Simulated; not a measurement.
# Se2Mo, r2SCAN0: a self-consistent calculation at fixed positions

Program: an electronic-structure code (development build), plane waves with its own PAW datasets. The cell is a known structure type with other elements put in, at an estimated volume. It was generated, and needn't be a real material.

## Input

Lengths are in Å, energies in eV and positions fractional. Keys for the starting density, mixing and convergence are left out.

```yaml
crystal:
  lattice:
    - [3.52153284, 0.0, 0.0]
    - [1.76076642, -3.08753724, 0.0]
    - [0.0, 0.0, -15.75250497]
  atoms:
    - { symbol: Se, position: [0.267, 0.466, 0.3952], spin: 0.0 }
    - { symbol: Se, position: [0.267, 0.466, 0.6048], spin: 0.0 }
    - { symbol: Mo, position: [0.932, 0.136, 0.5], spin: 2.0 }
kpoints:
  mp_grid: { grid: [4, 4, 1], shift: [0, 0, 0] }
magnetization:
  spin_polarized: true
scf:
  occupations: { method: fermi_dirac }
hamiltonian:
  pseudopotentials: { kind: paw }
  xc: r2scan0
basis:
  ecutwfc: 500
```

## Result

The hybrid ran on the mesh above. Its free energy and density were then corrected to a 6×6×2 mesh, by adding the change that an r2SCAN run showed between the two meshes.

- Free energy: -15922.7914 eV per cell, -5307.5971 eV per atom (its zero depends on the PAW datasets)
- Valence electrons: 46
- k-points at the start of the run: 7
- Spin: collinear, with every site's spin moment under 0.01 μB

Electrons near each atom are the smooth valence density's integral over a sphere (radii in Å: Se 1.40, Mo 1.40). The spheres may overlap, only waves up to 11 Å⁻¹ are summed, and the values aren't ionic charges.

| Atom | Electrons |
|---|---|
| Se 1 | 15.04 |
| Se 2 | 15.04 |
| Mo 3 | 12.41 |

Long-wave Fourier components of the smooth valence density, as the integral over the cell of the density times exp(-iG·r), in electrons:

| h k l | d, Å | Re | Im |
|---|---|---|---|
| 0 0 1 | 15.752 | -38.5 | 0.00 |
| 0 0 2 | 7.876 | 20.1 | 0.00 |
| 0 0 3 | 5.251 | -0.28 | 0.00 |
| 0 0 4 | 3.938 | -12.3 | 0.00 |
| 0 0 5 | 3.151 | 14.2 | 0.00 |
| 0 1 0 | 3.087 | -16.5 | -10.6 |
| 1 0 0 | 3.059 | 4.75 | -18.7 |
| 1 1 0 | 3.059 | 4.75 | 18.7 |
| 0 1 1 | 3.030 | 11.9 | 9.49 |
| 0 1 -1 | 3.030 | 11.9 | 9.49 |
| 1 0 1 | 3.003 | -5.11 | 14.0 |
| 1 0 -1 | 3.003 | -5.11 | 14.0 |
| 1 1 1 | 3.003 | -5.11 | -14.0 |
| 1 1 -1 | 3.003 | -5.11 | -14.0 |

This state isn't known to be the ground state.
